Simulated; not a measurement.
# Ca4Pt4Pb2, PBEsol: a self-consistent calculation at fixed positions

Program: an electronic-structure code (development build), plane waves with its own PAW datasets. The cell is a known structure type with other elements put in, then strained and with its atoms displaced. It was generated, and needn't be a real material.

## Input

Lengths are in Å, energies in eV and positions fractional. Keys for the starting density, mixing and convergence are left out.

```yaml
crystal:
  lattice:
    - [7.977964, 0.152422, 0.026767]
    - [0.152422, 7.786225, 0.056757]
    - [0.012739, 0.027012, 3.970698]
  atoms:
    - { symbol: Ca, position: [0.163689, 0.675607, 0.479622] }
    - { symbol: Ca, position: [0.347412, 0.164684, 0.444657] }
    - { symbol: Ca, position: [0.840776, 0.316531, 0.500266] }
    - { symbol: Ca, position: [0.668194, 0.832816, 0.512206] }
    - { symbol: Pt, position: [0.622921, 0.141318, 0.953371] }
    - { symbol: Pt, position: [0.886705, 0.619669, 0.005345] }
    - { symbol: Pt, position: [0.368192, 0.868986, 0.961202] }
    - { symbol: Pt, position: [0.128547, 0.373727, 0.017136] }
    - { symbol: Pb, position: [0.989989, 0.017674, 0.012772] }
    - { symbol: Pb, position: [0.52333, 0.530041, 0.026272] }
kpoints:
  mp_grid: { grid: [3, 3, 5], shift: [0.0, 0.0, 0.5] }
magnetization:
  spin_polarized: false
scf:
  occupations: { method: fermi_dirac, width: 0.1388 }
  lower_state_search: "off"
hamiltonian:
  pseudopotentials: { kind: paw }
  xc: pbesol
basis:
  ecutwfc: 420
```

## Result

- Free energy: -80226.4433 eV per cell, -8022.6443 eV per atom (its zero depends on the PAW datasets)
- Energy extrapolated to zero smearing: -80226.2906 eV per cell
- Valence electrons: 140
- k-points at the start of the run: 23
- Spin: not polarised

Electrons near each atom are the smooth valence density's integral over a sphere (radii in Å: Ca 1.40, Pt 1.40, Pb 1.40). The spheres may overlap, only waves up to 11 Å⁻¹ are summed, and the values aren't ionic charges.

| Atom | Electrons |
|---|---|
| Ca 1 | 8.48 |
| Ca 2 | 8.50 |
| Ca 3 | 8.50 |
| Ca 4 | 8.47 |
| Pt 5 | 16.91 |
| Pt 6 | 16.93 |
| Pt 7 | 16.91 |
| Pt 8 | 16.92 |
| Pb 9 | 12.00 |
| Pb 10 | 12.00 |

Long-wave Fourier components of the smooth valence density, as its integral over the cell times exp(-iG·r), in electrons:

| h k l | d, Å | Re | Im |
|---|---|---|---|
| 1 0 0 | 7.973 | 0.95 | 1.16 |
| 0 1 0 | 7.781 | -0.52 | -0.36 |
| 1 1 0 | 5.679 | -13.7 | -2.73 |
| 1 -1 0 | 5.464 | -18.1 | 0.85 |
| 2 0 0 | 3.987 | 7.17 | -0.98 |
| 0 0 1 | 3.970 | 44.6 | 0.24 |
| 0 2 0 | 3.891 | -0.47 | -5.77 |
| 2 1 0 | 3.605 | -17.0 | 4.46 |
| 1 0 1 | 3.563 | -2.41 | -4.78 |
| 0 1 1 | 3.557 | -4.08 | 5.60 |
| 1 2 0 | 3.551 | 20.3 | 1.89 |
| 1 0 -1 | 3.545 | 4.95 | 4.43 |
| 0 1 -1 | 3.517 | -1.15 | -6.01 |
| 2 -1 0 | 3.494 | 13.9 | 4.37 |

This state isn't known to be the ground state.
